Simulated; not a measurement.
# Pr2K2Te4, PBE: a self-consistent calculation at fixed positions

Program: an electronic-structure code (development build), plane waves with its own PAW datasets. The cell is strained, with displaced atoms. It was generated, and needn't be a real material.

## Input

Lengths are in Å, energies in eV and positions fractional. Keys for the starting density, mixing and convergence are left out.

```yaml
crystal:
  lattice:
    - [6.859632, 3.872771, 0.019915]
    - [-2.367906, 4.013694, -0.024031]
    - [0.079551, -2.678951, 8.208299]
  atoms:
    - { symbol: Pr, position: [0.024881, 0.993163, 0.975847], spin: 2.0 }
    - { symbol: Pr, position: [0.510011, 0.538425, 0.003041], spin: 2.0 }
    - { symbol: K, position: [0.268077, 0.754812, 0.512487], spin: 0.0 }
    - { symbol: K, position: [0.744427, 0.230308, 0.459269], spin: 0.0 }
    - { symbol: Te, position: [0.090922, 0.342181, 0.789448], spin: 0.0 }
    - { symbol: Te, position: [0.630979, 0.967908, 0.806378], spin: 0.0 }
    - { symbol: Te, position: [0.36537, 0.1094, 0.212174], spin: 0.0 }
    - { symbol: Te, position: [0.85314, 0.574159, 0.222404], spin: 0.0 }
kpoints:
  mp_grid: { grid: [3, 4, 3], shift: [0.0, 0.5, 0.0] }
magnetization:
  spin_polarized: true
scf:
  occupations: { method: fermi_dirac }
hamiltonian:
  pseudopotentials: { kind: paw }
  xc: pbe
basis:
  ecutwfc: 420
```

## Result

- Free energy: -44874.5784 eV per cell, -5609.3223 eV per atom (its zero depends on the PAW datasets)
- Energy extrapolated to zero smearing: -44874.4090 eV per cell
- Valence electrons: 108
- k-points at the start of the run: 18
- Spin: collinear
- Total spin moment of the cell: about 4.0 μB

Electrons near each atom are the smooth valence density's integral over a sphere (radii in Å: Pr 1.40, K 1.40, Te 1.40). The spheres may overlap, only waves up to 11 Å⁻¹ are summed, and the values aren't ionic charges. The spin moments are the program's own, from other spheres that don't overlap.

| Atom | Electrons | Spin moment, μB |
|---|---|---|
| Pr 1 | 10.48 | 2.00 |
| Pr 2 | 10.40 | 2.07 |
| K 3 | 7.82 | 0.00 |
| K 4 | 7.86 | 0.00 |
| Te 5 | 14.32 | -0.03 |
| Te 6 | 14.23 | -0.05 |
| Te 7 | 14.23 | -0.05 |
| Te 8 | 14.20 | -0.05 |

Long-wave Fourier components of the smooth valence density, as its integral over the cell times exp(-iG·r), in electrons:

| h k l | d, Å | Re | Im |
|---|---|---|---|
| 0 0 1 | 8.199 | 21.5 | -0.73 |
| 1 0 0 | 7.783 | 0.22 | 2.62 |
| 1 0 -1 | 6.134 | -1.53 | -4.46 |
| 1 0 1 | 5.256 | 0.94 | 4.97 |
| 0 1 -1 | 4.494 | -1.34 | -8.19 |
| 0 1 0 | 4.470 | 5.16 | -7.78 |
| 0 0 2 | 4.100 | -14.0 | 8.08 |
| 1 -1 0 | 3.983 | -5.96 | -0.61 |
| 1 1 -1 | 3.930 | 0.53 | -5.58 |
| 2 0 0 | 3.891 | 1.97 | -1.84 |
| 1 0 -2 | 3.881 | 3.33 | -6.42 |
| 1 -1 1 | 3.854 | -18.0 | -0.77 |
| 1 1 0 | 3.777 | -14.5 | -7.78 |
| 2 0 -1 | 3.745 | -16.3 | -16.1 |

This state isn't known to be the ground state. An open f shell has many self-consistent states, and a run often ends in a higher one.
